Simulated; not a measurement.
# Co2O6BaPr, PBE: a self-consistent calculation at fixed positions

Program: an electronic-structure code (development build), plane waves with its own PAW datasets. The cell is strained, with displaced atoms. It was generated, and needn't be a real material.

## Input

Lengths are in Å, energies in eV and positions fractional. Keys for the starting density, mixing and convergence are left out.

```yaml
crystal:
  lattice:
    - [3.849655, -0.02985, 0.024745]
    - [-0.02985, 3.861706, -0.013909]
    - [0.04832, -0.02716, 7.512551]
  atoms:
    - { symbol: Co, position: [0.470447, 0.495573, 0.266258] }
    - { symbol: Co, position: [0.512633, 0.503124, 0.754552] }
    - { symbol: O, position: [0.48818, 0.999658, 0.234944] }
    - { symbol: O, position: [0.993485, 0.521951, 0.210673] }
    - { symbol: O, position: [0.516714, 0.982351, 0.782848] }
    - { symbol: O, position: [0.003502, 0.484514, 0.775595] }
    - { symbol: Ba, position: [0.986771, 0.973762, 0.001449] }
    - { symbol: Pr, position: [0.0183, 0.983059, 0.504611] }
    - { symbol: O, position: [0.490936, 0.527707, 0.011068] }
    - { symbol: O, position: [0.484839, 0.485294, 0.48153] }
kpoints:
  mp_grid: { grid: [5, 5, 3], shift: [0.0, 0.5, 0.0] }
magnetization:
  spin_polarized: false
scf:
  occupations: { method: fermi_dirac }
  lower_state_search: "off"
hamiltonian:
  pseudopotentials: { kind: paw }
  xc: pbe
basis:
  ecutwfc: 420
```

## Result

- Free energy: -26540.9463 eV per cell, -2654.0946 eV per atom (its zero depends on the PAW datasets)
- Energy extrapolated to zero smearing: -26540.6293 eV per cell
- Valence electrons: 93
- k-points at the start of the run: 38
- Spin: not polarised

Electrons near each atom are the smooth valence density's integral over a sphere (radii in Å: Co 1.39, O 0.95, Ba 1.40, Pr 1.40). The spheres may overlap, only waves up to 11 Å⁻¹ are summed, and the values aren't ionic charges.

| Atom | Electrons |
|---|---|
| Co 1 | 18.43 |
| Co 2 | 17.54 |
| O 3 | 5.64 |
| O 4 | 5.64 |
| O 5 | 5.66 |
| O 6 | 5.65 |
| Ba 7 | 7.64 |
| Pr 8 | 10.26 |
| O 9 | 5.64 |
| O 10 | 5.82 |

Long-wave Fourier components of the smooth valence density, as its integral over the cell times exp(-iG·r), in electrons:

| h k l | d, Å | Re | Im |
|---|---|---|---|
| 0 0 1 | 7.512 | 0.31 | -0.73 |
| 0 1 0 | 3.861 | -25.0 | 2.71 |
| 1 0 0 | 3.849 | -24.8 | -2.42 |
| 0 0 2 | 3.756 | -23.7 | 3.77 |
| 0 1 -1 | 3.444 | -1.65 | 0.80 |
| 1 0 1 | 3.443 | -4.81 | 2.68 |
| 0 1 1 | 3.424 | -1.74 | 2.23 |
| 1 0 -1 | 3.408 | 3.37 | 0.73 |
| 1 -1 0 | 2.747 | 22.9 | 1.18 |
| 1 0 2 | 2.705 | 23.0 | -5.20 |
| 1 1 0 | 2.705 | 22.3 | 2.01 |
| 0 1 -2 | 2.702 | 21.9 | 3.09 |
| 0 1 2 | 2.683 | 22.7 | -1.43 |
| 1 0 -2 | 2.671 | 22.1 | 5.31 |

This state isn't known to be the ground state.
